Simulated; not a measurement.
# CsBC3, a composed functional with spin-orbit coupling: a self-consistent calculation at fixed positions

Program: an electronic-structure code (development build), plane waves with its own PAW datasets. The cell is a known structure type with other elements put in, at an estimated volume. It was generated, and needn't be a real material.

## Input

Lengths are in Å, energies in eV and positions fractional. Keys for the starting density, mixing and convergence are left out.

```yaml
crystal:
  lattice:
    - [4.266093, 0.0, 0.0]
    - [0.0, 4.266093, 0.0]
    - [0.0, 0.0, 4.266093]
  atoms:
    - { symbol: Cs, position: [0.0, 0.0, 0.0] }
    - { symbol: B, position: [0.5, 0.5, 0.5] }
    - { symbol: C, position: [0.0, 0.5, 0.5] }
    - { symbol: C, position: [0.5, 0.0, 0.5] }
    - { symbol: C, position: [0.5, 0.5, 0.0] }
kpoints:
  mp_grid: { grid: [3, 3, 3], shift: [0, 0, 0] }
magnetization:
  noncollinear: true
  spin_orbit: true
scf:
  occupations: { method: fermi_dirac, width: 0.02 }
hamiltonian:
  pseudopotentials: { kind: paw_fr }
  xc:
    exchange: pbe
    correlation: pbe
    exx: { coeff: 0.315, omega: 0.147 }
basis:
  ecutwfc: 420
```

## Result

The hybrid ran on the mesh above. Its free energy and density were then corrected to a 4×4×4 mesh, by adding the change that a PBE run showed between the two meshes.

- Free energy: -6563.1797 eV per cell, -1312.6359 eV per atom (its zero depends on the PAW datasets)
- Valence electrons: 24
- k-points at the start of the run: 4
- Spin: spinor wavefunctions, with every site's spin moment under 0.01 μB

Electrons near each atom are the smooth valence density's integral over a sphere (radii in Å: Cs 1.40, B 1.15, C 1.06). The spheres may overlap, only waves up to 11 Å⁻¹ are summed, and the values aren't ionic charges.

| Atom | Electrons |
|---|---|
| Cs 1 | 6.78 |
| B 2 | 2.18 |
| C 3 | 3.10 |
| C 4 | 3.10 |
| C 5 | 3.10 |

Long-wave Fourier components of the smooth valence density, as its integral over the cell times exp(-iG·r), in electrons:

| h k l | d, Å | Re | Im |
|---|---|---|---|
| 0 0 1 | 4.266 | 0.27 | 0.00 |
| 0 1 0 | 4.266 | 0.27 | 0.00 |
| 1 0 0 | 4.266 | 0.27 | 0.00 |
| 0 1 1 | 3.017 | 2.00 | 0.00 |
| 0 1 -1 | 3.017 | 2.00 | 0.00 |
| 1 0 1 | 3.017 | 2.00 | 0.00 |
| 1 0 -1 | 3.017 | 2.00 | 0.00 |
| 1 1 0 | 3.017 | 2.00 | 0.00 |
| 1 -1 0 | 3.017 | 2.00 | 0.00 |
| 1 1 1 | 2.463 | 5.87 | 0.00 |
| 1 1 -1 | 2.463 | 5.87 | 0.00 |
| 1 -1 1 | 2.463 | 5.87 | 0.00 |
| 1 -1 -1 | 2.463 | 5.87 | 0.00 |
| 0 0 2 | 2.133 | 4.91 | 0.00 |

A later search on this cell and these settings reached a state 367 meV per atom lower, so the state above isn't the ground state.
